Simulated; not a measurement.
# OsNLi, PBEsol with spin-orbit coupling: a self-consistent calculation at fixed positions

Program: an electronic-structure code (development build), plane waves with its own PAW datasets. The cell is a known structure type with other elements put in, at an estimated volume. It was generated, and needn't be a real material.

## Input

Lengths are in Å, energies in eV and positions fractional. Keys for the starting density, mixing and convergence are left out.

```yaml
crystal:
  lattice:
    - [1.930139, 3.343094, 0.0]
    - [-1.930139, 3.343094, 0.0]
    - [0.0, 0.0, 3.636344]
  atoms:
    - { symbol: Os, position: [0.6667, 0.6666, 0.0], spin: 2, spin_axis: [0.0, 0.0, 1.0] }
    - { symbol: "N", position: [0.6667, 0.6666, 0.5] }
    - { symbol: Li, position: [0.0, 0.0, 0.5] }
kpoints:
  mp_grid: { grid: [5, 5, 5], shift: [0.0, 0.0, 0.0] }
magnetization:
  noncollinear: true
  spin_orbit: true
scf:
  occupations: { method: fermi_dirac }
hamiltonian:
  pseudopotentials: { kind: paw_fr }
  xc: pbesol
basis:
  ecutwfc: 420
```

## Result

- Free energy: -11859.7508 eV per cell, -3953.2503 eV per atom (its zero depends on the PAW datasets)
- Energy extrapolated to zero smearing: -11859.7098 eV per cell
- Valence electrons: 24
- k-points at the start of the run: 45
- Spin: spinor wavefunctions
- Total spin moment of the cell: about (0.0, 0.0, 0.0) μB

Electrons near each atom are the smooth valence density's integral over a sphere (radii in Å: Os 1.40, N 1.02, Li 1.40). The spheres may overlap, only waves up to 11 Å⁻¹ are summed, and the values aren't ionic charges. The spin moments are the program's own, under a smooth weight round each atom that overlaps its neighbours', so an atom can show some of a neighbour's spin and they needn't add up to the total.

| Atom | Electrons | Spin moment (x, y, z), μB |
|---|---|---|
| Os 1 | 15.26 | 0.00, 0.00, 0.02 |
| N 2 | 5.17 | 0.00, 0.00, 0.00 |
| Li 3 | 2.93 | 0.00, 0.00, 0.00 |

Long-wave Fourier components of the smooth valence density, as its integral over the cell times exp(-iG·r), in electrons:

| h k l | d, Å | Re | Im |
|---|---|---|---|
| 0 0 1 | 3.636 | 4.91 | 0.00 |
| 0 1 0 | 3.343 | -4.80 | 11.7 |
| 1 0 0 | 3.343 | -4.79 | 11.7 |
| 1 1 0 | 3.343 | -4.79 | -11.7 |
| 0 1 1 | 2.461 | -3.82 | 3.77 |
| 0 1 -1 | 2.461 | -3.82 | 3.77 |
| 1 0 1 | 2.461 | -3.82 | 3.77 |
| 1 0 -1 | 2.461 | -3.82 | 3.77 |
| 1 1 1 | 2.461 | -3.82 | -3.77 |
| 1 1 -1 | 2.461 | -3.82 | -3.77 |
| 1 2 0 | 1.930 | 8.18 | 0.00 |
| 1 -1 0 | 1.930 | 8.18 | 0.00 |
| 2 1 0 | 1.930 | 8.18 | 0.00 |
| 0 0 2 | 1.818 | 7.41 | 0.00 |

This state isn't known to be the ground state.
